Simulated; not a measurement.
# SbCdPd, PBE with spin-orbit coupling: a self-consistent calculation at fixed positions

Program: an electronic-structure code (development build), plane waves with its own PAW datasets. The cell is a known structure type with other elements put in, then strained and with its atoms displaced. It was generated, and needn't be a real material.

## Input

Lengths are in Å, energies in eV and positions fractional. Keys for the starting density, mixing and convergence are left out.

```yaml
crystal:
  lattice:
    - [-0.059096, 3.13591, 3.226731]
    - [3.164793, -0.055195, 3.22283]
    - [3.057016, 3.024232, 0.052582]
  atoms:
    - { symbol: Sb, position: [0.016688, 0.981138, 0.975702] }
    - { symbol: Cd, position: [0.528283, 0.505544, 0.484691] }
    - { symbol: Pd, position: [0.232713, 0.290579, 0.242618] }
kpoints:
  mp_grid: { grid: [5, 5, 5], shift: [0.0, 0.5, 0.0] }
magnetization:
  noncollinear: true
  spin_orbit: true
scf:
  occupations: { method: gaussian, width: 0.0159 }
hamiltonian:
  pseudopotentials: { kind: paw_fr }
  xc: pbe
basis:
  ecutwfc: 420
```

## Result

- Free energy: -21719.6318 eV per cell, -7239.8773 eV per atom (its zero depends on the PAW datasets)
- Energy extrapolated to zero smearing: -21719.6318 eV per cell
- Valence electrons: 53
- k-points at the start of the run: 63
- Spin: spinor wavefunctions, with every site's spin moment under 0.01 μB

Electrons near each atom are the smooth valence density's integral over a sphere (radii in Å: Sb 1.40, Cd 1.40, Pd 1.40). The spheres may overlap, only waves up to 11 Å⁻¹ are summed, and the values aren't ionic charges.

| Atom | Electrons |
|---|---|
| Sb 1 | 13.19 |
| Cd 2 | 18.87 |
| Pd 3 | 17.54 |

Long-wave Fourier components of the smooth valence density, as its integral over the cell times exp(-iG·r), in electrons:

| h k l | d, Å | Re | Im |
|---|---|---|---|
| 1 0 0 | 3.703 | -3.19 | -11.7 |
| 0 1 0 | 3.696 | -8.32 | -11.2 |
| 1 1 1 | 3.608 | -3.54 | 16.6 |
| 0 0 1 | 3.529 | -4.27 | -12.9 |
| 1 1 0 | 3.198 | 10.9 | -1.04 |
| 0 1 1 | 3.137 | 10.9 | 5.81 |
| 1 0 1 | 3.104 | 11.0 | -2.54 |
| 1 -1 0 | 2.268 | 25.3 | 0.13 |
| 1 2 1 | 2.257 | 25.1 | -2.75 |
| 2 1 1 | 2.248 | 25.5 | -2.57 |
| 1 0 -1 | 2.221 | 24.9 | -3.94 |
| 0 1 -1 | 2.207 | 24.9 | -4.09 |
| 1 1 2 | 2.150 | 24.2 | 1.34 |
| 2 1 0 | 1.931 | -2.32 | 9.78 |

This state isn't known to be the ground state.
